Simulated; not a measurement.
# KNi2In9, r2SCAN: a self-consistent calculation at fixed positions

Program: an electronic-structure code (development build), plane waves with its own PAW datasets. The cell matches entry 4301695 of the Crystallography Open Database, at 0.972 times its volume per atom.

## Input

Lengths are in Å, energies in eV and positions fractional. Keys for the starting density, mixing and convergence are left out.

```yaml
crystal:
  lattice:
    - [4.353785, 7.540975, 0.0]
    - [-4.353785, 7.540975, 0.0]
    - [0.0, 0.0, 4.197541]
  atoms:
    - { symbol: K, position: [0.0, 0.0, 0.0] }
    - { symbol: Ni, position: [0.3333, 0.3334, 0.0] }
    - { symbol: Ni, position: [0.6666, 0.6667, 0.0] }
    - { symbol: In, position: [0.20837, 0.20837, 0.5] }
    - { symbol: In, position: [0.79163, 0.41674, 0.5] }
    - { symbol: In, position: [0.58326, 0.20837, 0.5] }
    - { symbol: In, position: [0.79163, 0.79163, 0.5] }
    - { symbol: In, position: [0.20837, 0.58326, 0.5] }
    - { symbol: In, position: [0.41674, 0.79163, 0.5] }
    - { symbol: In, position: [0.0, 0.5, 0.0] }
    - { symbol: In, position: [0.5, 0.5, 0.0] }
    - { symbol: In, position: [0.5, 0.0, 0.0] }
kpoints:
  mp_grid: { grid: [3, 3, 4], shift: [0.0, 0.0, 0.0] }
magnetization:
  spin_polarized: false
scf:
  occupations: { method: fermi_dirac }
  lower_state_search: "off"
hamiltonian:
  pseudopotentials: { kind: paw }
  xc: r2scan
basis:
  ecutwfc: 500
```

## Result

- Free energy: -63741.6649 eV per cell, -5311.8054 eV per atom (its zero depends on the PAW datasets)
- Energy extrapolated to zero smearing: -63741.5999 eV per cell
- Valence electrons: 162
- k-points at the start of the run: 12
- Spin: not polarised

Electrons near each atom are the smooth valence density's integral over a sphere (radii in Å: K 1.40, Ni 1.38, In 1.40). The spheres may overlap, only waves up to 11 Å⁻¹ are summed, and the values aren't ionic charges.

| Atom | Electrons |
|---|---|
| K 1 | 7.85 |
| Ni 2 | 17.81 |
| Ni 3 | 17.81 |
| In 4 | 11.48 |
| In 5 | 11.48 |
| In 6 | 11.48 |
| In 7 | 11.48 |
| In 8 | 11.48 |
| In 9 | 11.48 |
| In 10 | 11.63 |
| In 11 | 11.63 |
| In 12 | 11.63 |

Long-wave Fourier components of the smooth valence density, as its integral over the cell times exp(-iG·r), in electrons:

| h k l | d, Å | Re | Im |
|---|---|---|---|
| 0 1 0 | 7.541 | -29.2 | 0.01 |
| 1 0 0 | 7.541 | -29.2 | -0.01 |
| 1 1 0 | 7.541 | -29.1 | 0.00 |
| 1 -1 0 | 4.354 | 20.0 | 0.02 |
| 1 2 0 | 4.354 | 20.0 | -0.01 |
| 2 1 0 | 4.354 | 20.0 | 0.01 |
| 0 0 1 | 4.197 | 8.53 | 0.00 |
| 0 2 0 | 3.771 | -4.34 | 0.01 |
| 2 0 0 | 3.771 | -4.34 | -0.01 |
| 2 2 0 | 3.771 | -4.35 | 0.00 |
| 0 1 1 | 3.668 | -11.8 | 0.00 |
| 0 1 -1 | 3.668 | -11.8 | 0.00 |
| 1 0 1 | 3.668 | -11.8 | 0.00 |
| 1 0 -1 | 3.668 | -11.8 | 0.00 |

This state isn't known to be the ground state.
